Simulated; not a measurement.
# Ca2H2Si2, PBE: a self-consistent calculation at fixed positions

Program: an electronic-structure code (development build), plane waves with its own PAW datasets. The cell is a known structure type with other elements put in, then strained and with its atoms displaced. It was generated, and needn't be a real material.

## Input

Lengths are in Å, energies in eV and positions fractional. Keys for the starting density, mixing and convergence are left out.

```yaml
crystal:
  lattice:
    - [3.595642, 0.000599, -0.000635]
    - [0.000599, 3.603563, 4.1e-05]
    - [-0.001395, 9.1e-05, 7.903065]
  atoms:
    - { symbol: Ca, position: [0.966547, 0.537753, 0.165663] }
    - { symbol: Ca, position: [0.542122, 0.006808, 0.837284] }
    - { symbol: H, position: [0.026733, 0.000739, 0.994248] }
    - { symbol: H, position: [0.504768, 0.483893, 0.007488] }
    - { symbol: Si, position: [0.998228, 0.497601, 0.671108] }
    - { symbol: Si, position: [0.49549, 0.980048, 0.330128] }
kpoints:
  mp_grid: { grid: [5, 5, 3], shift: [0.5, 0.5, 0.5] }
magnetization:
  spin_polarized: false
scf:
  occupations: { method: fermi_dirac }
  lower_state_search: "off"
hamiltonian:
  pseudopotentials: { kind: paw }
  xc: pbe
basis:
  ecutwfc: 420
```

## Result

- Free energy: -4935.5873 eV per cell, -822.5979 eV per atom (its zero depends on the PAW datasets)
- Energy extrapolated to zero smearing: -4935.5389 eV per cell
- Valence electrons: 30
- k-points at the start of the run: 38
- Spin: not polarised

Electrons near each atom are the smooth valence density's integral over a sphere (radii in Å: Ca 1.40, H 0.66, Si 1.40). The spheres may overlap, only waves up to 11 Å⁻¹ are summed, and the values aren't ionic charges.

| Atom | Electrons |
|---|---|
| Ca 1 | 8.70 |
| Ca 2 | 8.68 |
| H 3 | 0.68 |
| H 4 | 0.68 |
| Si 5 | 2.87 |
| Si 6 | 2.88 |

Long-wave Fourier components of the smooth valence density, as its integral over the cell times exp(-iG·r), in electrons:

| h k l | d, Å | Re | Im |
|---|---|---|---|
| 0 0 1 | 7.903 | 7.98 | -0.08 |
| 0 0 2 | 3.951 | -6.85 | 0.12 |
| 0 1 0 | 3.604 | 0.17 | 1.35 |
| 1 0 0 | 3.596 | 0.07 | 2.93 |
| 0 1 1 | 3.279 | 1.80 | 8.50 |
| 0 1 -1 | 3.279 | -1.44 | -7.64 |
| 1 0 -1 | 3.273 | 0.25 | 9.14 |
| 1 0 1 | 3.272 | -0.36 | -6.42 |
| 0 1 2 | 2.663 | 1.25 | 9.34 |
| 0 1 -2 | 2.663 | -1.02 | -10.6 |
| 1 0 -2 | 2.660 | 0.02 | 8.36 |
| 1 0 2 | 2.659 | -0.43 | -10.8 |
| 0 0 3 | 2.634 | -7.30 | 0.24 |
| 1 1 0 | 2.546 | -8.92 | 1.41 |

This state isn't known to be the ground state.
